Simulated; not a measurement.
# Si6Er3Pd6, r2SCAN: a self-consistent calculation at fixed positions

Program: an electronic-structure code (development build), plane waves with its own PAW datasets. The cell is a slab in vacuum. It was generated, and needn't be a real material.

## Input

Lengths are in Å, energies in eV and positions fractional. Keys for the starting density, mixing and convergence are left out.

```yaml
crystal:
  lattice:
    - [4.046429, 0.0, 0.0]
    - [-0.006353, -4.078669, 0.0]
    - [0.0, 0.0, 22.956047]
  atoms:
    - { symbol: Si, position: [0.665696, 0.690856, 0.116886] }
    - { symbol: Si, position: [0.14659, 0.120116, 0.354908] }
    - { symbol: Si, position: [0.674511, 0.633213, 0.586821] }
    - { symbol: Si, position: [0.669155, 0.699545, 0.03026] }
    - { symbol: Si, position: [0.156346, 0.125093, 0.24931] }
    - { symbol: Si, position: [0.621307, 0.657223, 0.477946] }
    - { symbol: Er, position: [0.104837, 0.194385, 0.084968] }
    - { symbol: Er, position: [0.674202, 0.671988, 0.307226] }
    - { symbol: Er, position: [0.121586, 0.14629, 0.525046] }
    - { symbol: Pd, position: [0.679818, 0.190614, 0.196237] }
    - { symbol: Pd, position: [0.178342, 0.646179, 0.421291] }
    - { symbol: Pd, position: [0.560632, 0.141708, 0.641303] }
    - { symbol: Pd, position: [0.111209, 0.713562, 0.200263] }
    - { symbol: Pd, position: [0.632245, 0.135982, 0.415822] }
    - { symbol: Pd, position: [0.101373, 0.658122, 0.65] }
kpoints:
  mp_grid: { grid: [5, 5, 1], shift: [0.0, 0.0, 0.0] }
magnetization:
  spin_polarized: false
scf:
  occupations: { method: fermi_dirac }
  lower_state_search: standard
hamiltonian:
  pseudopotentials: { kind: paw }
  xc: r2scan
basis:
  ecutwfc: 500
```

## Result

- Free energy: -82045.4425 eV per cell, -5469.6962 eV per atom (its zero depends on the PAW datasets)
- Energy extrapolated to zero smearing: -82044.7998 eV per cell
- Valence electrons: 198
- k-points at the start of the run: 13
- Spin: not polarised

Electrons near each atom are the smooth valence density's integral over a sphere (radii in Å: Si 1.40, Er 1.40, Pd 1.40). The spheres may overlap, only waves up to 11 Å⁻¹ are summed, and the values aren't ionic charges.

| Atom | Electrons |
|---|---|
| Si 1 | 3.75 |
| Si 2 | 3.63 |
| Si 3 | 3.63 |
| Si 4 | 3.43 |
| Si 5 | 4.30 |
| Si 6 | 3.79 |
| Er 7 | 19.98 |
| Er 8 | 19.97 |
| Er 9 | 19.93 |
| Pd 10 | 17.55 |
| Pd 11 | 17.64 |
| Pd 12 | 17.31 |
| Pd 13 | 17.69 |
| Pd 14 | 17.59 |
| Pd 15 | 17.29 |

Long-wave Fourier components of the smooth valence density, as the integral over the cell of the density times exp(-iG·r), in electrons:

| h k l | d, Å | Re | Im |
|---|---|---|---|
| 0 0 1 | 22.956 | -54.8 | -60.0 |
| 0 0 2 | 11.478 | 0.33 | -39.9 |
| 0 0 3 | 7.652 | 2.11 | -3.67 |
| 0 0 4 | 5.739 | -25.3 | 23.0 |
| 0 0 5 | 4.591 | 12.1 | -36.5 |
| 0 1 0 | 4.079 | 11.1 | -8.26 |
| 1 0 0 | 4.046 | 15.6 | -5.22 |
| 0 1 1 | 4.016 | 3.26 | -3.33 |
| 0 1 -1 | 4.016 | -9.34 | -7.09 |
| 1 0 1 | 3.985 | 21.4 | 1.04 |
| 1 0 -1 | 3.985 | -6.28 | 6.45 |
| 0 1 2 | 3.843 | -9.46 | -38.9 |
| 0 1 -2 | 3.843 | 36.2 | -14.8 |
| 0 0 6 | 3.826 | 3.11 | -2.13 |

This state isn't known to be the ground state. Spin polarisation was switched off, and a magnetic state may lie much lower.
